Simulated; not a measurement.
# Sr2Se2Br2, a composed functional: a self-consistent calculation at fixed positions

Program: an electronic-structure code (development build), plane waves with its own PAW datasets. The cell is a known structure type with other elements put in, at an estimated volume, with no exact symmetry. It was generated, and needn't be a real material.

## Input

Lengths are in Å, energies in eV and positions fractional. Keys for the starting density, mixing and convergence are left out.

```yaml
crystal:
  lattice:
    - [4.50149113, 0.07023445, 0.06417668]
    - [0.07023445, 4.50302564, -0.03616198]
    - [0.10822601, -0.06098219, 7.84259436]
  atoms:
    - { symbol: Sr, position: [0.242022, 0.274845, 0.172309] }
    - { symbol: Sr, position: [0.759794, 0.675821, 0.841355] }
    - { symbol: Se, position: [0.753182, 0.241915, 0.031001] }
    - { symbol: Se, position: [0.301166, 0.759296, 0.01219] }
    - { symbol: Br, position: [0.203858, 0.139524, 0.647318] }
    - { symbol: Br, position: [0.793022, 0.802223, 0.332593] }
kpoints:
  mp_grid: { grid: [4, 4, 3], shift: [0.5, 0.5, 0.0] }
magnetization:
  spin_polarized: false
scf:
  occupations: { method: fermi_dirac, width: 0.0347 }
  lower_state_search: "off"
hamiltonian:
  pseudopotentials: { kind: paw }
  xc: { exchange: { pbe: 0.32, b88: 0.68 }, correlation: pbe }
basis:
  ecutwfc: 420
```

## Result

- Free energy: -23644.8459 eV per cell, -3940.8077 eV per atom (its zero depends on the PAW datasets)
- Energy extrapolated to zero smearing: -23644.8348 eV per cell
- Valence electrons: 66
- k-points at the start of the run: 24
- Spin: not polarised

Electrons near each atom are the smooth valence density's integral over a sphere (radii in Å: Sr 1.40, Se 1.40, Br 1.40). The spheres may overlap, only waves up to 11 Å⁻¹ are summed, and the values aren't ionic charges.

| Atom | Electrons |
|---|---|
| Sr 1 | 8.52 |
| Sr 2 | 8.39 |
| Se 3 | 15.36 |
| Se 4 | 15.34 |
| Br 5 | 6.03 |
| Br 6 | 6.04 |

Long-wave Fourier components of the smooth valence density, as its integral over the cell times exp(-iG·r), in electrons:

| h k l | d, Å | Re | Im |
|---|---|---|---|
| 0 0 1 | 7.840 | 31.6 | -4.86 |
| 0 1 0 | 4.501 | 2.00 | 0.16 |
| 1 0 0 | 4.498 | -0.50 | 0.62 |
| 1 0 1 | 3.950 | -6.80 | 1.59 |
| 0 1 -1 | 3.931 | 2.25 | 0.91 |
| 0 0 2 | 3.920 | 15.0 | -6.66 |
| 0 1 1 | 3.876 | -8.11 | -0.35 |
| 1 0 -1 | 3.855 | -2.57 | 0.98 |
| 1 1 0 | 3.233 | 7.94 | -6.25 |
| 1 -1 0 | 3.133 | -7.21 | 1.23 |
| 1 1 1 | 2.998 | 23.5 | -5.50 |
| 1 0 2 | 2.998 | -14.8 | 0.29 |
| 0 1 -2 | 2.980 | 15.9 | 3.36 |
| 1 1 -1 | 2.980 | 13.5 | -2.25 |

This state isn't known to be the ground state.
